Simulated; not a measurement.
# SnHgK2Se4, a composed functional: a self-consistent calculation at fixed positions

Program: an electronic-structure code (development build), plane waves with its own PAW datasets. The cell is a known structure type with other elements put in, at an estimated volume, with no exact symmetry. It was generated, and needn't be a real material.

## Input

Lengths are in Å, energies in eV and positions fractional. Keys for the starting density, mixing and convergence are left out.

```yaml
crystal:
  lattice:
    - [-4.12304482, 3.89707269, 3.55202133]
    - [3.96557631, -3.87641426, 3.3452289]
    - [4.24085144, 3.99422089, -3.52803899]
  atoms:
    - { symbol: Sn, position: [0.514522, 0.524811, 0.030771] }
    - { symbol: Hg, position: [0.028043, 0.0187, 0.017866] }
    - { symbol: K, position: [0.472127, 0.997505, 0.49875] }
    - { symbol: K, position: [0.010905, 0.475129, 0.493302] }
    - { symbol: Se, position: [0.539347, 0.559187, 0.649484] }
    - { symbol: Se, position: [0.439013, 0.068235, 0.005694] }
    - { symbol: Se, position: [0.933479, 0.917692, 0.327539] }
    - { symbol: Se, position: [0.109084, 0.448921, 0.99033] }
kpoints:
  mp_grid: { grid: [4, 4, 3], shift: [0.5, 0.0, 0.0] }
magnetization:
  spin_polarized: false
scf:
  occupations: { method: fermi_dirac, width: 0.0173 }
  lower_state_search: "off"
hamiltonian:
  pseudopotentials: { kind: paw }
  xc:
    exchange: { pbe: { weight: 1.0, kappa: 0.595, mu: 0.2355 } }
    correlation: pbe
basis:
  ecutwfc: 420
```

## Result

- Free energy: -44833.1852 eV per cell, -5604.1482 eV per atom (its zero depends on the PAW datasets)
- Energy extrapolated to zero smearing: -44833.1852 eV per cell
- Valence electrons: 116
- k-points at the start of the run: 24
- Spin: not polarised

Electrons near each atom are the smooth valence density's integral over a sphere (radii in Å: Sn 1.40, Hg 1.40, K 1.40, Se 1.40). The spheres may overlap, only waves up to 11 Å⁻¹ are summed, and the values aren't ionic charges.

| Atom | Electrons |
|---|---|
| Sn 1 | 12.32 |
| Hg 2 | 18.63 |
| K 3 | 7.85 |
| K 4 | 7.87 |
| Se 5 | 14.95 |
| Se 6 | 14.95 |
| Se 7 | 15.13 |
| Se 8 | 15.07 |

Long-wave Fourier components of the smooth valence density, as its integral over the cell times exp(-iG·r), in electrons:

| h k l | d, Å | Re | Im |
|---|---|---|---|
| 0 0 1 | 5.770 | 27.3 | -5.20 |
| 1 -1 0 | 5.602 | 25.2 | 2.23 |
| 1 0 -1 | 5.397 | 2.88 | 2.17 |
| 1 0 0 | 5.208 | 2.52 | -8.63 |
| 0 1 -1 | 5.172 | 5.06 | 6.30 |
| 0 1 0 | 5.162 | 4.27 | 0.54 |
| 1 -1 -1 | 4.099 | 11.5 | 4.84 |
| 1 -1 1 | 3.944 | 4.54 | -3.77 |
| 1 1 -1 | 3.446 | -12.0 | 1.36 |
| 1 0 -2 | 3.299 | 1.36 | -39.9 |
| 2 -1 -1 | 3.244 | 10.1 | 31.8 |
| 0 1 -2 | 3.206 | 2.62 | -29.9 |
| 0 1 1 | 3.198 | 7.52 | -30.8 |
| 1 0 1 | 3.171 | 6.32 | -32.4 |

This state isn't known to be the ground state.
